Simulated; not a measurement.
# Cs2PtCl5Br, r2SCAN: a self-consistent calculation at fixed positions

Program: an electronic-structure code (development build), plane waves with its own PAW datasets. The cell is a crystal's, with a point defect. It was generated, and needn't be a real material.

## Input

Lengths are in Å, energies in eV and positions fractional. Keys for the starting density, mixing and convergence are left out.

```yaml
crystal:
  lattice:
    - [-0.032427, 5.220101, 5.199242]
    - [5.058664, 0.03398, 5.132834]
    - [4.966262, 5.061291, 0.126382]
  atoms:
    - { symbol: Cs, position: [0.246827, 0.244499, 0.22755] }
    - { symbol: Cs, position: [0.788958, 0.724368, 0.754549] }
    - { symbol: Pt, position: [0.992744, 0.974108, 0.010075] }
    - { symbol: Cl, position: [0.718998, 0.225442, 0.286064] }
    - { symbol: Cl, position: [0.267942, 0.701386, 0.256861] }
    - { symbol: Br, position: [0.247463, 0.767745, 0.775678] }
    - { symbol: Cl, position: [0.725306, 0.296311, 0.765986] }
    - { symbol: Cl, position: [0.222256, 0.231791, 0.785289] }
    - { symbol: Cl, position: [0.781812, 0.743477, 0.241934] }
kpoints:
  mp_grid: { grid: [3, 3, 3], shift: [0.5, 0.5, 0.5] }
magnetization:
  spin_polarized: false
scf:
  occupations: { method: fermi_dirac }
  lower_state_search: "off"
hamiltonian:
  pseudopotentials: { kind: paw }
  xc: r2scan
total_charge: -1
basis:
  ecutwfc: 500
```

## Result

- Free energy: -32125.7970 eV per cell, -3569.5330 eV per atom (its zero depends on the PAW datasets)
- Energy extrapolated to zero smearing: -32125.7408 eV per cell
- Valence electrons: 79
- k-points at the start of the run: 14
- Spin: not polarised

Electrons near each atom are the smooth valence density's integral over a sphere (radii in Å: Cs 1.40, Pt 1.40, Cl 1.28, Br 1.40). The spheres may overlap, only waves up to 11 Å⁻¹ are summed, and the values aren't ionic charges.

| Atom | Electrons |
|---|---|
| Cs 1 | 6.72 |
| Cs 2 | 6.72 |
| Pt 3 | 17.05 |
| Cl 4 | 6.20 |
| Cl 5 | 6.20 |
| Br 6 | 6.38 |
| Cl 7 | 6.21 |
| Cl 8 | 6.23 |
| Cl 9 | 6.33 |

Long-wave Fourier components of the smooth valence density, as its integral over the cell times exp(-iG·r), in electrons:

| h k l | d, Å | Re | Im |
|---|---|---|---|
| 1 0 0 | 5.968 | 16.8 | 0.67 |
| 1 1 1 | 5.918 | 18.8 | 1.46 |
| 0 1 0 | 5.868 | 12.9 | 2.05 |
| 0 0 1 | 5.726 | 17.9 | -1.35 |
| 1 0 1 | 5.120 | 13.9 | -1.06 |
| 1 1 0 | 5.100 | 13.4 | 4.28 |
| 0 1 1 | 5.027 | 14.1 | 0.73 |
| 2 1 1 | 3.684 | 10.8 | 2.79 |
| 1 -1 0 | 3.633 | 12.5 | -4.77 |
| 1 2 1 | 3.603 | 11.1 | 4.32 |
| 1 0 -1 | 3.558 | 12.8 | -2.28 |
| 0 1 -1 | 3.547 | 10.8 | 2.84 |
| 1 1 2 | 3.543 | 12.3 | 3.83 |
| 2 0 1 | 3.132 | 11.5 | 1.04 |

This state isn't known to be the ground state.
